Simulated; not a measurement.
# EuAs, r2SCAN with spin-orbit coupling: a self-consistent calculation at fixed positions

Program: an electronic-structure code (development build), plane waves with its own PAW datasets. The cell is a known structure type with other elements put in, at an estimated volume. It was generated, and needn't be a real material.

## Input

Lengths are in Å, energies in eV and positions fractional. Keys for the starting density, mixing and convergence are left out.

```yaml
crystal:
  lattice:
    - [0.0, 3.094123, 3.094123]
    - [3.094123, 0.0, 3.094123]
    - [3.094123, 3.094123, 0.0]
  atoms:
    - { symbol: Eu, position: [0.5, 0.5, 0.5], spin: 7, spin_axis: [0.70711, 0.70711, 0.0] }
    - { symbol: As, position: [0.0, 0.0, 0.0] }
kpoints:
  mp_grid: { grid: [5, 5, 5], shift: [0.0, 0.0, 0.0] }
magnetization:
  noncollinear: true
  spin_orbit: true
scf:
  occupations: { method: fermi_dirac, width: 0.0606 }
hamiltonian:
  pseudopotentials: { kind: paw_fr }
  xc: r2scan
basis:
  ecutwfc: 500
```

## Result

- Free energy: -13626.2742 eV per cell, -6813.1371 eV per atom (its zero depends on the PAW datasets)
- Energy extrapolated to zero smearing: -13626.2504 eV per cell
- Valence electrons: 32
- k-points at the start of the run: 27
- Spin: spinor wavefunctions
- Total spin moment of the cell: about (4.5, 4.5, 0.0) μB

Electrons near each atom are the smooth valence density's integral over a sphere (radii in Å: Eu 1.40, As 1.40). The spheres may overlap, only waves up to 11 Å⁻¹ are summed, and the values aren't ionic charges. The spin moments are the program's own, under a smooth weight round each atom that overlaps its neighbours', so an atom can show some of a neighbour's spin and they needn't add up to the total.

| Atom | Electrons | Spin moment (x, y, z), μB |
|---|---|---|
| Eu 1 | 14.67 | 4.38, 4.38, 0.00 |
| As 2 | 14.10 | -0.10, -0.10, 0.00 |

Long-wave Fourier components of the smooth valence density, as the integral over the cell of the density times exp(-iG·r), in electrons:

| h k l | d, Å | Re | Im |
|---|---|---|---|
| 0 0 1 | 3.573 | 0.21 | 0.00 |
| 0 1 0 | 3.573 | 0.20 | 0.00 |
| 1 0 0 | 3.573 | 0.20 | 0.00 |
| 1 1 1 | 3.573 | 0.21 | 0.00 |
| 0 1 1 | 3.094 | 20.2 | 0.00 |
| 1 0 1 | 3.094 | 20.2 | 0.00 |
| 1 1 0 | 3.094 | 20.2 | 0.00 |
| 0 1 -1 | 2.188 | 14.6 | 0.00 |
| 1 0 -1 | 2.188 | 14.6 | 0.00 |
| 1 1 2 | 2.188 | 14.6 | 0.00 |
| 1 2 1 | 2.188 | 14.6 | 0.00 |
| 1 -1 0 | 2.188 | 14.6 | 0.00 |
| 2 1 1 | 2.188 | 14.6 | 0.00 |
| 1 1 -1 | 1.866 | 1.23 | 0.00 |

This state isn't known to be the ground state.
